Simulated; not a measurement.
# Sr3V2O8, PBE: a self-consistent calculation at fixed positions

Program: an electronic-structure code (development build), plane waves with its own PAW datasets. The cell is strained, with displaced atoms. It was generated, and needn't be a real material.

## Input

Lengths are in Å, energies in eV and positions fractional. Keys for the starting density, mixing and convergence are left out.

```yaml
crystal:
  lattice:
    - [2.8533891, 1.6652372, 6.8102982]
    - [-2.89425096, 1.72580827, 6.81276959]
    - [0.03202521, -3.31391142, 6.79285152]
  atoms:
    - { symbol: Sr, position: [0.00905329, 0.99642941, 0.99456477] }
    - { symbol: Sr, position: [0.79091694, 0.80862686, 0.79173061] }
    - { symbol: Sr, position: [0.18962032, 0.20839391, 0.20573369] }
    - { symbol: V, position: [0.6011171, 0.60221695, 0.58327978], spin: 2.0 }
    - { symbol: V, position: [0.40474736, 0.40340721, 0.40760901], spin: 2.0 }
    - { symbol: O, position: [0.68488795, 0.67651305, 0.66235163] }
    - { symbol: O, position: [0.3249676, 0.33605514, 0.31880485] }
    - { symbol: O, position: [0.72578281, 0.24512307, 0.7283981] }
    - { symbol: O, position: [0.72346803, 0.73315269, 0.24869522] }
    - { symbol: O, position: [0.23836922, 0.72796927, 0.73643301] }
    - { symbol: O, position: [0.26605729, 0.75839511, 0.27100655] }
    - { symbol: O, position: [0.75873781, 0.27429101, 0.26241176] }
    - { symbol: O, position: [0.26771282, 0.28006738, 0.74916606] }
kpoints:
  mp_grid: { grid: [4, 4, 4], shift: [0.5, 0.0, 0.0] }
magnetization:
  spin_polarized: true
scf:
  occupations: { method: fermi_dirac }
hamiltonian:
  pseudopotentials: { kind: paw }
  xc: pbe
basis:
  ecutwfc: 420
```

## Result

- Free energy: -21013.8386 eV per cell, -1616.4491 eV per atom (its zero depends on the PAW datasets)
- Energy extrapolated to zero smearing: -21013.8386 eV per cell
- Valence electrons: 104
- k-points at the start of the run: 32
- Spin: collinear, with every site's spin moment under 0.01 μB

Electrons near each atom are the smooth valence density's integral over a sphere (radii in Å: Sr 1.40, V 1.40, O 0.95). The spheres may overlap, only waves up to 11 Å⁻¹ are summed, and the values aren't ionic charges.

| Atom | Electrons |
|---|---|
| Sr 1 | 7.98 |
| Sr 2 | 7.98 |
| Sr 3 | 7.97 |
| V 4 | 15.30 |
| V 5 | 15.41 |
| O 6 | 5.79 |
| O 7 | 5.79 |
| O 8 | 5.68 |
| O 9 | 5.78 |
| O 10 | 5.69 |
| O 11 | 5.70 |
| O 12 | 5.72 |
| O 13 | 5.76 |

Long-wave Fourier components of the smooth valence density, as its integral over the cell times exp(-iG·r), in electrons:

| h k l | d, Å | Re | Im |
|---|---|---|---|
| 1 1 1 | 6.805 | 1.83 | -0.42 |
| 0 1 0 | 4.889 | -13.7 | 0.50 |
| 0 0 1 | 4.856 | -14.7 | -0.53 |
| 1 0 0 | 4.805 | -12.6 | 0.23 |
| 1 1 0 | 4.510 | 7.20 | 0.23 |
| 1 0 1 | 4.504 | 8.10 | -0.80 |
| 0 1 1 | 4.441 | 8.30 | 0.40 |
| 1 2 1 | 3.591 | -16.5 | 1.02 |
| 1 1 2 | 3.562 | -15.1 | -0.41 |
| 2 1 1 | 3.555 | -15.9 | 0.02 |
| 2 2 2 | 3.403 | -23.2 | -0.14 |
| 2 2 1 | 3.176 | 21.5 | -0.40 |
| 2 1 2 | 3.163 | 21.9 | 0.70 |
| 1 2 2 | 3.143 | 21.5 | 0.11 |

This state isn't known to be the ground state.
